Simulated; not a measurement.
# TlCoF4, r2SCANh: a self-consistent calculation at fixed positions

Program: an electronic-structure code (development build), plane waves with its own PAW datasets. The cell is a known structure type with other elements put in, at an estimated volume. It was generated, and needn't be a real material.

## Input

Lengths are in Å, energies in eV and positions fractional. Keys for the starting density, mixing and convergence are left out.

```yaml
crystal:
  lattice:
    - [3.63733663, 0.0, 0.0]
    - [0.0, 3.63733663, 0.0]
    - [0.0, 0.0, 6.39284921]
  atoms:
    - { symbol: Tl, position: [0.5, 0.5, 0.5] }
    - { symbol: Co, position: [0.0, 0.0, 0.0], spin: 3.0 }
    - { symbol: F, position: [0.5, 0.0, 0.0] }
    - { symbol: F, position: [0.0, 0.5, 0.0] }
    - { symbol: F, position: [0.0, 0.0, 0.2737] }
    - { symbol: F, position: [0.0, 0.0, 0.7263] }
kpoints:
  mp_grid: { grid: [5, 5, 3], shift: [0, 0, 0] }
magnetization:
  spin_polarized: true
scf:
  occupations: { method: fermi_dirac }
hamiltonian:
  pseudopotentials: { kind: paw }
  xc: r2scanh
basis:
  ecutwfc: 500
```

## Result

- Free energy: -19827.2343 eV per cell, -3304.5390 eV per atom (its zero depends on the PAW datasets)
- Energy extrapolated to zero smearing: -19827.2343 eV per cell
- Valence electrons: 58
- k-points at the start of the run: 12
- Spin: collinear, with every site's spin moment under 0.01 μB

Electrons near each atom are the smooth valence density's integral over a sphere (radii in Å: Tl 1.40, Co 1.39, F 0.96). The spheres may overlap, only waves up to 11 Å⁻¹ are summed, and the values aren't ionic charges.

| Atom | Electrons |
|---|---|
| Tl 1 | 11.08 |
| Co 2 | 18.70 |
| F 3 | 6.83 |
| F 4 | 6.83 |
| F 5 | 6.78 |
| F 6 | 6.78 |

Long-wave Fourier components of the smooth valence density, as its integral over the cell times exp(-iG·r), in electrons:

| h k l | d, Å | Re | Im |
|---|---|---|---|
| 0 0 1 | 6.393 | 15.9 | 0.00 |
| 0 1 0 | 3.637 | 17.1 | 0.00 |
| 1 0 0 | 3.637 | 17.1 | 0.00 |
| 0 0 2 | 3.196 | 20.4 | 0.00 |
| 0 1 1 | 3.161 | 18.2 | 0.00 |
| 0 1 -1 | 3.161 | 18.2 | 0.00 |
| 1 0 1 | 3.161 | 18.2 | 0.00 |
| 1 0 -1 | 3.161 | 18.2 | 0.00 |
| 1 1 0 | 2.572 | 17.2 | 0.00 |
| 1 -1 0 | 2.572 | 17.2 | 0.00 |
| 0 1 2 | 2.401 | -3.61 | 0.00 |
| 0 1 -2 | 2.401 | -3.61 | 0.00 |
| 1 0 2 | 2.401 | -3.61 | 0.00 |
| 1 0 -2 | 2.401 | -3.61 | 0.00 |

This state isn't known to be the ground state. A hybrid can settle in a wrong state on a partly filled d or f shell, so these values are doubtful.
